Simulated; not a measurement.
# WOF2, r2SCAN: a self-consistent calculation at fixed positions

Program: an electronic-structure code (development build), plane waves with its own PAW datasets. The system is an isolated atom, molecule or cluster in a periodic box.

## Input

Lengths are in Å, energies in eV and positions fractional. Keys for the starting density, mixing and convergence are left out.

```yaml
crystal:
  lattice:
    - [12.78438, 0.0, 0.0]
    - [0.0, 12.78438, 0.0]
    - [0.0, 0.0, 12.78438]
  atoms:
    - { symbol: W, position: [0.5, 0.5, 0.5], spin: 1 }
    - { symbol: O, position: [0.653961687, 0.5, 0.5] }
    - { symbol: F, position: [0.419566601, 0.639314733, 0.5] }
    - { symbol: F, position: [0.419566601, 0.360685267, 0.5] }
kpoints:
  mp_grid: { grid: [1, 1, 1], shift: [0.0, 0.0, 0.0] }
magnetization:
  spin_polarized: true
scf:
  occupations: { method: cold, width: 0.0217 }
hamiltonian:
  pseudopotentials: { kind: paw }
  xc: r2scan
basis:
  ecutwfc: 500
```

## Result

- Free energy: -12581.1718 eV per cell, -3145.2930 eV per atom (its zero depends on the PAW datasets)
- Energy extrapolated to zero smearing: -12581.1718 eV per cell
- Valence electrons: 34
- k-points at the start of the run: 1
- Spin: collinear
- Total spin moment of the cell: about 2.0 μB

Electrons near each atom are the smooth valence density's integral over a sphere (radii in Å: W 1.40, O 0.95, F 0.96). The spheres may overlap, only waves up to 11 Å⁻¹ are summed, and the values aren't ionic charges. The spin moments are the program's own, from other spheres that don't overlap.

| Atom | Electrons | Spin moment, μB |
|---|---|---|
| W 1 | 12.04 | 0.93 |
| O 2 | 5.43 | -0.34 |
| F 3 | 6.65 | 0.02 |
| F 4 | 6.65 | 0.02 |

Long-wave Fourier components of the smooth valence density, as its integral over the cell times exp(-iG·r), in electrons:

| h k l | d, Å | Re | Im |
|---|---|---|---|
| 0 0 1 | 12.784 | -33.1 | 0.00 |
| 0 1 0 | 12.784 | -28.0 | 0.00 |
| 1 0 0 | 12.784 | -28.6 | -1.78 |
| 0 1 1 | 9.040 | 27.2 | 0.00 |
| 0 1 -1 | 9.040 | 27.2 | 0.00 |
| 1 0 1 | 9.040 | 27.9 | 1.78 |
| 1 0 -1 | 9.040 | 27.9 | 1.78 |
| 1 1 0 | 9.040 | 23.5 | -0.69 |
| 1 -1 0 | 9.040 | 23.5 | -0.69 |
| 1 1 1 | 7.381 | -22.8 | 0.65 |
| 1 1 -1 | 7.381 | -22.8 | 0.65 |
| 1 -1 1 | 7.381 | -22.8 | 0.65 |
| 1 -1 -1 | 7.381 | -22.8 | 0.65 |
| 0 0 2 | 6.392 | 30.7 | 0.00 |

This state isn't known to be the ground state.
